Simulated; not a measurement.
# Ag2O4Al2, a composed functional: a self-consistent calculation at fixed positions

Program: an electronic-structure code (development build), plane waves with its own PAW datasets. The cell matches entry 1509232 of the Crystallography Open Database, at 1.045 times its volume per atom.

## Input

Lengths are in Å, energies in eV and positions fractional. Keys for the starting density, mixing and convergence are left out.

```yaml
crystal:
  lattice:
    - [2.938444, 0.0, 0.0]
    - [-1.469222, 2.544768, 0.0]
    - [0.0, 0.0, 12.398084]
  atoms:
    - { symbol: Ag, position: [0.3333, 0.6667, 0.25] }
    - { symbol: Ag, position: [0.6666, 0.3333, 0.75] }
    - { symbol: O, position: [0.3333, 0.6667, 0.0781] }
    - { symbol: O, position: [0.6666, 0.3333, 0.5781] }
    - { symbol: O, position: [0.3333, 0.6667, 0.4219] }
    - { symbol: O, position: [0.6667, 0.3334, 0.9219] }
    - { symbol: Al, position: [0.0, 0.0, 0.0] }
    - { symbol: Al, position: [0.0, 0.0, 0.5] }
kpoints:
  mp_grid: { grid: [7, 7, 2], shift: [0.0, 0.0, 0.5] }
magnetization:
  spin_polarized: false
scf:
  occupations: { method: fermi_dirac }
  lower_state_search: "off"
hamiltonian:
  pseudopotentials: { kind: paw }
  xc: { exchange: b88, correlation: lyp }
basis:
  ecutwfc: 420
```

## Result

- Free energy: -18576.8186 eV per cell, -2322.1023 eV per atom (its zero depends on the PAW datasets)
- Energy extrapolated to zero smearing: -18576.8186 eV per cell
- Valence electrons: 68
- k-points at the start of the run: 49
- Spin: not polarised

Electrons near each atom are the smooth valence density's integral over a sphere (radii in Å: Ag 1.40, O 0.95, Al 1.40). The spheres may overlap, only waves up to 11 Å⁻¹ are summed, and the values aren't ionic charges.

| Atom | Electrons |
|---|---|
| Ag 1 | 18.12 |
| Ag 2 | 18.12 |
| O 3 | 5.81 |
| O 4 | 5.81 |
| O 5 | 5.81 |
| O 6 | 5.81 |
| Al 7 | 3.41 |
| Al 8 | 3.41 |

Long-wave Fourier components of the smooth valence density, as the integral over the cell of the density times exp(-iG·r), in electrons:

| h k l | d, Å | Re | Im |
|---|---|---|---|
| 0 0 2 | 6.199 | -17.6 | 0.00 |
| 0 0 4 | 3.099 | 20.0 | 0.00 |
| 0 1 0 | 2.545 | -18.7 | 0.00 |
| 1 0 0 | 2.545 | -18.7 | 0.00 |
| 1 -1 0 | 2.545 | -18.7 | -0.01 |
| 0 1 1 | 2.493 | 25.1 | 0.00 |
| 0 1 -1 | 2.493 | -25.1 | 0.00 |
| 1 0 1 | 2.493 | -25.1 | -0.01 |
| 1 0 -1 | 2.493 | 25.1 | 0.01 |
| 1 -1 1 | 2.493 | 25.1 | 0.01 |
| 1 -1 -1 | 2.493 | -25.1 | -0.01 |
| 0 1 2 | 2.354 | 6.16 | 0.00 |
| 0 1 -2 | 2.354 | 6.17 | 0.00 |
| 1 0 2 | 2.354 | 6.17 | 0.00 |

This state isn't known to be the ground state.
